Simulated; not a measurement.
# Ta6B8, a composed functional: a self-consistent calculation at fixed positions

Program: an electronic-structure code (development build), plane waves with its own PAW datasets. The cell is a slab in vacuum. It was generated, and needn't be a real material.

## Input

Lengths are in Å, energies in eV and positions fractional. Keys for the starting density, mixing and convergence are left out.

```yaml
crystal:
  lattice:
    - [8.11934, 0.0, 0.0]
    - [-0.401403, 2.929395, 0.0]
    - [0.0, 0.0, 18.71813]
  atoms:
    - { symbol: Ta, position: [0.439219, 0.257414, 0.126378] }
    - { symbol: Ta, position: [0.559012, 0.368012, 0.300859] }
    - { symbol: Ta, position: [0.654476, 0.810081, 0.015009] }
    - { symbol: Ta, position: [0.765369, 0.927203, 0.187529] }
    - { symbol: Ta, position: [0.103305, 0.565233, 0.155928] }
    - { symbol: Ta, position: [0.226325, 0.70746, 0.329907] }
    - { symbol: B, position: [0.938322, 0.987637, 0.077776] }
    - { symbol: B, position: [0.056294, 0.091294, 0.252638] }
    - { symbol: B, position: [0.151774, 0.09014, 0.062026] }
    - { symbol: B, position: [0.271791, 0.207827, 0.233517] }
    - { symbol: B, position: [0.81587, 0.428439, 0.090072] }
    - { symbol: B, position: [0.939085, 0.502922, 0.266207] }
    - { symbol: B, position: [0.280684, 0.637206, 0.048706] }
    - { symbol: B, position: [0.399223, 0.73487, 0.222066] }
kpoints:
  mp_grid: { grid: [3, 6, 1], shift: [0.5, 0.0, 0.0] }
magnetization:
  spin_polarized: false
scf:
  occupations: { method: fermi_dirac }
  lower_state_search: "off"
hamiltonian:
  pseudopotentials: { kind: paw }
  xc: { exchange: { slater: 0.6, pbe: 0.4 }, correlation: lyp }
basis:
  ecutwfc: 420
```

## Result

- Free energy: -59507.8541 eV per cell, -4250.5610 eV per atom (its zero depends on the PAW datasets)
- Energy extrapolated to zero smearing: -59507.6889 eV per cell
- Valence electrons: 102
- k-points at the start of the run: 10
- Spin: not polarised

Electrons near each atom are the smooth valence density's integral over a sphere (radii in Å: Ta 1.40, B 1.15). The spheres may overlap, only waves up to 11 Å⁻¹ are summed, and the values aren't ionic charges.

| Atom | Electrons |
|---|---|
| Ta 1 | 11.34 |
| Ta 2 | 11.05 |
| Ta 3 | 11.02 |
| Ta 4 | 11.25 |
| Ta 5 | 11.59 |
| Ta 6 | 11.19 |
| B 7 | 3.19 |
| B 8 | 3.39 |
| B 9 | 3.15 |
| B 10 | 3.42 |
| B 11 | 3.16 |
| B 12 | 2.95 |
| B 13 | 2.83 |
| B 14 | 3.22 |

Long-wave Fourier components of the smooth valence density, as the integral over the cell of the density times exp(-iG·r), in electrons:

| h k l | d, Å | Re | Im |
|---|---|---|---|
| 0 0 1 | 18.718 | 34.5 | -72.5 |
| 0 0 2 | 9.359 | -21.4 | -25.8 |
| 1 0 0 | 8.044 | -8.96 | -3.06 |
| 1 0 1 | 7.391 | -9.63 | 12.5 |
| 1 0 -1 | 7.391 | 4.77 | 5.12 |
| 0 0 3 | 6.239 | 2.80 | -1.40 |
| 1 0 2 | 6.101 | 2.23 | 3.65 |
| 1 0 -2 | 6.101 | -7.36 | 12.4 |
| 1 0 3 | 4.930 | -14.8 | -0.32 |
| 1 0 -3 | 4.930 | -7.30 | -0.34 |
| 0 0 4 | 4.679 | -2.20 | -11.6 |
| 1 0 4 | 4.045 | -10.0 | 22.2 |
| 1 0 -4 | 4.045 | 3.01 | 4.60 |
| 2 0 0 | 4.022 | -5.56 | -12.6 |

This state isn't known to be the ground state.
